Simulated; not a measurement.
# CrO2H, a composed functional +U: a self-consistent calculation at fixed positions

Program: an electronic-structure code (development build), plane waves with its own PAW datasets. The cell matches entry 9012133 of the Crystallography Open Database, at 0.977 times its volume per atom.

## Input

Lengths are in Å, energies in eV and positions fractional. Keys for the starting density, mixing and convergence are left out.

```yaml
crystal:
  lattice:
    - [1.48086741, 0.85498389, 4.45830886]
    - [-1.48086741, 0.85498389, 4.45830886]
    - [0.0, -1.70995785, 4.45830886]
  atoms:
    - { symbol: Cr, position: [0.0, 0.0, 0.0] }
    - { symbol: O, position: [0.6, 0.6, 0.6] }
    - { symbol: O, position: [0.4091, 0.4091, 0.4091] }
    - { symbol: H, position: [0.4868, 0.4868, 0.4868] }
kpoints:
  mp_grid: { grid: [7, 7, 7], shift: [0.0, 0.0, 0.0] }
magnetization:
  spin_polarized: false
scf:
  occupations: { method: methfessel_paxton, width: 0.0617 }
hamiltonian:
  pseudopotentials: { kind: paw }
  xc: { exchange: b88, correlation: pbe }
  hubbard: { projectors: atomic, sites: [{ species: Cr, l: d, u_eff: 3.99 }] }
basis:
  ecutwfc: 420
```

## Result

- Free energy: -4532.8384 eV per cell, -1133.2096 eV per atom (its zero depends on the PAW datasets)
- Energy extrapolated to zero smearing: -4532.8380 eV per cell
- Valence electrons: 27
- k-points at the start of the run: 44
- Spin: not polarised

Electrons near each atom are the smooth valence density's integral over a sphere (radii in Å: Cr 1.40, O 0.95, H 0.66). The spheres may overlap, only waves up to 11 Å⁻¹ are summed, and the values aren't ionic charges.

| Atom | Electrons |
|---|---|
| Cr 1 | 14.41 |
| O 2 | 5.79 |
| O 3 | 5.91 |
| H 4 | 0.92 |

Eigenvalues of the Hubbard occupation matrices (for one spin):

- Cr 1 3d: 0.21 0.45 0.45 0.82 0.82

Long-wave Fourier components of the smooth valence density, as the integral over the cell of the density times exp(-iG·r), in electrons:

| h k l | d, Å | Re | Im |
|---|---|---|---|
| 1 1 1 | 4.458 | 13.0 | -0.35 |
| 0 0 1 | 2.519 | 1.25 | 0.16 |
| 0 1 0 | 2.519 | 1.25 | 0.16 |
| 1 0 0 | 2.519 | 1.25 | 0.16 |
| 1 1 0 | 2.395 | 11.0 | -0.10 |
| 0 1 1 | 2.395 | 11.0 | -0.10 |
| 1 0 1 | 2.395 | 11.0 | -0.10 |
| 2 2 2 | 2.229 | 1.58 | 1.24 |
| 1 1 2 | 2.035 | 2.60 | 0.67 |
| 1 2 1 | 2.035 | 2.60 | 0.67 |
| 2 1 1 | 2.035 | 2.60 | 0.67 |
| 2 2 1 | 1.851 | 11.2 | -0.92 |
| 1 2 2 | 1.851 | 11.2 | -0.92 |
| 2 1 2 | 1.851 | 11.2 | -0.92 |

A later search on this cell and these settings reached a state 9.6 meV per atom lower, so the state above isn't the ground state. Spin polarisation was switched off, and a magnetic state may lie much lower.
